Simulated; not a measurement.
# F6KZn2Mo, BLYP: a self-consistent calculation at fixed positions

Program: an electronic-structure code (development build), plane waves with its own PAW datasets. The cell is a known structure type with other elements put in, then strained and with its atoms displaced. It was generated, and needn't be a real material.

## Input

Lengths are in Å, energies in eV and positions fractional. Keys for the starting density, mixing and convergence are left out.

```yaml
crystal:
  lattice:
    - [0.009077, 4.242916, 4.250521]
    - [4.258446, 0.000779, 4.258819]
    - [4.262049, 4.254817, -0.002824]
  atoms:
    - { symbol: F, position: [0.75969, 0.228843, 0.294864] }
    - { symbol: F, position: [0.270721, 0.768278, 0.237646] }
    - { symbol: F, position: [0.22862, 0.740299, 0.808979] }
    - { symbol: F, position: [0.819087, 0.17852, 0.767196] }
    - { symbol: F, position: [0.176149, 0.231527, 0.828441] }
    - { symbol: F, position: [0.77479, 0.796305, 0.228283] }
    - { symbol: K, position: [0.545116, 0.513513, 0.477401] }
    - { symbol: Zn, position: [0.214551, 0.269753, 0.261488] }
    - { symbol: Zn, position: [0.722835, 0.784105, 0.752665] }
    - { symbol: Mo, position: [0.012715, 0.010063, 0.013851] }
kpoints:
  mp_grid: { grid: [4, 4, 4], shift: [0.0, 0.0, 0.5] }
magnetization:
  spin_polarized: false
scf:
  occupations: { method: cold, width: 0.0686 }
  lower_state_search: "off"
hamiltonian:
  pseudopotentials: { kind: paw }
  xc: blyp
basis:
  ecutwfc: 420
```

## Result

- Free energy: -18034.0426 eV per cell, -1803.4043 eV per atom (its zero depends on the PAW datasets)
- Energy extrapolated to zero smearing: -18034.0377 eV per cell
- Valence electrons: 89
- k-points at the start of the run: 32
- Spin: not polarised

Electrons near each atom are the smooth valence density's integral over a sphere (radii in Å: F 0.96, K 1.40, Zn 1.40, Mo 1.40). The spheres may overlap, only waves up to 11 Å⁻¹ are summed, and the values aren't ionic charges.

| Atom | Electrons |
|---|---|
| F 1 | 6.72 |
| F 2 | 6.70 |
| F 3 | 6.68 |
| F 4 | 6.74 |
| F 5 | 6.89 |
| F 6 | 6.75 |
| K 7 | 8.27 |
| Zn 8 | 10.89 |
| Zn 9 | 10.89 |
| Mo 10 | 13.82 |

Long-wave Fourier components of the smooth valence density, as its integral over the cell times exp(-iG·r), in electrons:

| h k l | d, Å | Re | Im |
|---|---|---|---|
| 0 0 1 | 4.918 | 8.60 | -2.91 |
| 1 1 1 | 4.914 | 4.39 | -0.91 |
| 0 1 0 | 4.913 | 11.0 | 0.32 |
| 1 0 0 | 4.900 | 11.2 | 1.40 |
| 1 1 0 | 4.256 | 10.1 | -4.73 |
| 0 1 1 | 4.256 | 8.71 | 4.51 |
| 1 0 1 | 4.248 | 9.30 | -5.78 |
| 1 2 1 | 3.011 | 18.4 | -3.47 |
| 1 1 2 | 3.011 | 19.1 | 0.11 |
| 0 1 -1 | 3.011 | 19.9 | -1.21 |
| 1 0 -1 | 3.007 | 20.7 | -7.61 |
| 2 1 1 | 3.003 | 19.5 | 0.51 |
| 1 -1 0 | 3.002 | 19.0 | 12.5 |
| 1 2 2 | 2.568 | 0.57 | -1.87 |

This state isn't known to be the ground state.
